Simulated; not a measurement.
# Cs4I3Br, revPBE: a self-consistent calculation at fixed positions

Program: an electronic-structure code (development build), plane waves with its own PAW datasets. The cell is a known structure type with other elements put in, at an estimated volume. It was generated, and needn't be a real material.

## Input

Lengths are in Å, energies in eV and positions fractional. Keys for the starting density, mixing and convergence are left out.

```yaml
crystal:
  lattice:
    - [7.337771, 0.0, 0.0]
    - [0.0, 7.337771, 0.0]
    - [0.0, 0.0, 7.337771]
  atoms:
    - { symbol: Cs, position: [0.0, 0.0, 0.0] }
    - { symbol: Cs, position: [0.5, 0.5, 0.0] }
    - { symbol: Cs, position: [0.5, 0.0, 0.5] }
    - { symbol: Cs, position: [0.0, 0.5, 0.5] }
    - { symbol: I, position: [0.0, 0.5, 0.0] }
    - { symbol: I, position: [0.0, 0.0, 0.5] }
    - { symbol: I, position: [0.5, 0.0, 0.0] }
    - { symbol: Br, position: [0.5, 0.5, 0.5] }
kpoints:
  mp_grid: { grid: [3, 3, 3], shift: [0.0, 0.0, 0.0] }
magnetization:
  spin_polarized: false
scf:
  occupations: { method: methfessel_paxton, width: 0.1075 }
  lower_state_search: "off"
hamiltonian:
  pseudopotentials: { kind: paw }
  xc: revpbe
basis:
  ecutwfc: 420
```

## Result

- Free energy: -48068.8120 eV per cell, -6008.6015 eV per atom (its zero depends on the PAW datasets)
- Energy extrapolated to zero smearing: -48068.8120 eV per cell
- Valence electrons: 94
- k-points at the start of the run: 4
- Spin: not polarised

Electrons near each atom are the smooth valence density's integral over a sphere (radii in Å: Cs 1.40, I 1.40, Br 1.40). The spheres may overlap, only waves up to 11 Å⁻¹ are summed, and the values aren't ionic charges.

| Atom | Electrons |
|---|---|
| Cs 1 | 6.71 |
| Cs 2 | 6.71 |
| Cs 3 | 6.71 |
| Cs 4 | 6.71 |
| I 5 | 15.19 |
| I 6 | 15.19 |
| I 7 | 15.19 |
| Br 8 | 6.11 |

Long-wave Fourier components of the smooth valence density, as its integral over the cell times exp(-iG·r), in electrons:

| h k l | d, Å | Re | Im |
|---|---|---|---|
| 0 0 1 | 7.338 | 9.31 | 0.00 |
| 0 1 0 | 7.338 | 9.31 | 0.00 |
| 1 0 0 | 7.338 | 9.31 | 0.00 |
| 0 1 1 | 5.189 | -8.74 | 0.00 |
| 0 1 -1 | 5.189 | -8.74 | 0.00 |
| 1 0 1 | 5.189 | -8.74 | 0.00 |
| 1 0 -1 | 5.189 | -8.74 | 0.00 |
| 1 1 0 | 5.189 | -8.74 | 0.00 |
| 1 -1 0 | 5.189 | -8.74 | 0.00 |
| 1 1 1 | 4.237 | -23.5 | 0.00 |
| 1 1 -1 | 4.237 | -23.5 | 0.00 |
| 1 -1 1 | 4.237 | -23.5 | 0.00 |
| 1 -1 -1 | 4.237 | -23.5 | 0.00 |
| 0 0 2 | 3.669 | 56.5 | 0.00 |

This state isn't known to be the ground state.
